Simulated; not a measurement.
# BaB2CoO5, PBEsol: a self-consistent calculation at fixed positions

Program: an electronic-structure code (development build), plane waves with its own PAW datasets. The cell is a known structure type with other elements put in, then strained and with its atoms displaced. It was generated, and needn't be a real material.

## Input

Lengths are in Å, energies in eV and positions fractional. Keys for the starting density, mixing and convergence are left out.

```yaml
crystal:
  lattice:
    - [0.06008, 5.110546, 0.016977]
    - [3.30934, 0.03888, 0.067975]
    - [1.580754, 2.557911, -5.286109]
  atoms:
    - { symbol: Ba, position: [0.99005, 0.00339, 0.99553] }
    - { symbol: B, position: [0.704843, 0.194678, 0.601587] }
    - { symbol: B, position: [0.303992, 0.795555, 0.413276] }
    - { symbol: Co, position: [0.503985, 0.505357, 0.000517] }
    - { symbol: O, position: [0.496484, 0.006429, 0.995699] }
    - { symbol: O, position: [0.113346, 0.341159, 0.309832] }
    - { symbol: O, position: [0.603594, 0.351686, 0.300397] }
    - { symbol: O, position: [0.892893, 0.619852, 0.697543] }
    - { symbol: O, position: [0.41126, 0.667009, 0.690306] }
kpoints:
  mp_grid: { grid: [4, 6, 4], shift: [0.0, 0.0, 0.0] }
magnetization:
  spin_polarized: false
scf:
  occupations: { method: fermi_dirac, width: 0.0215 }
  lower_state_search: "off"
hamiltonian:
  pseudopotentials: { kind: paw }
  xc: pbesol
basis:
  ecutwfc: 420
```

## Result

- Free energy: -14055.9273 eV per cell, -1561.7697 eV per atom (its zero depends on the PAW datasets)
- Energy extrapolated to zero smearing: -14055.9239 eV per cell
- Valence electrons: 63
- k-points at the start of the run: 52
- Spin: not polarised

Electrons near each atom are the smooth valence density's integral over a sphere (radii in Å: Ba 1.40, B 1.15, Co 1.39, O 0.95). The spheres may overlap, only waves up to 11 Å⁻¹ are summed, and the values aren't ionic charges.

| Atom | Electrons |
|---|---|
| Ba 1 | 7.60 |
| B 2 | 2.03 |
| B 3 | 2.03 |
| Co 4 | 18.81 |
| O 5 | 5.96 |
| O 6 | 5.50 |
| O 7 | 5.54 |
| O 8 | 5.55 |
| O 9 | 5.54 |

Long-wave Fourier components of the smooth valence density, as its integral over the cell times exp(-iG·r), in electrons:

| h k l | d, Å | Re | Im |
|---|---|---|---|
| 0 0 1 | 5.325 | 16.5 | 0.43 |
| 1 0 0 | 4.617 | -15.5 | 0.92 |
| 1 0 1 | 4.596 | -15.4 | 1.03 |
| 0 1 0 | 3.194 | -14.6 | -0.24 |
| 0 1 1 | 3.123 | -13.8 | 0.14 |
| 1 0 -1 | 2.923 | -11.1 | 0.61 |
| 1 0 2 | 2.908 | -11.0 | 0.39 |
| 1 1 1 | 2.806 | 10.7 | -0.43 |
| 1 -1 0 | 2.747 | 8.63 | 0.17 |
| 0 0 2 | 2.663 | 6.77 | 0.16 |
| 2 0 1 | 2.555 | 3.58 | 0.85 |
| 1 1 0 | 2.521 | 10.5 | -2.04 |
| 1 -1 1 | 2.472 | 10.6 | -1.64 |
| 0 1 -1 | 2.469 | 8.18 | 0.28 |

This state isn't known to be the ground state.
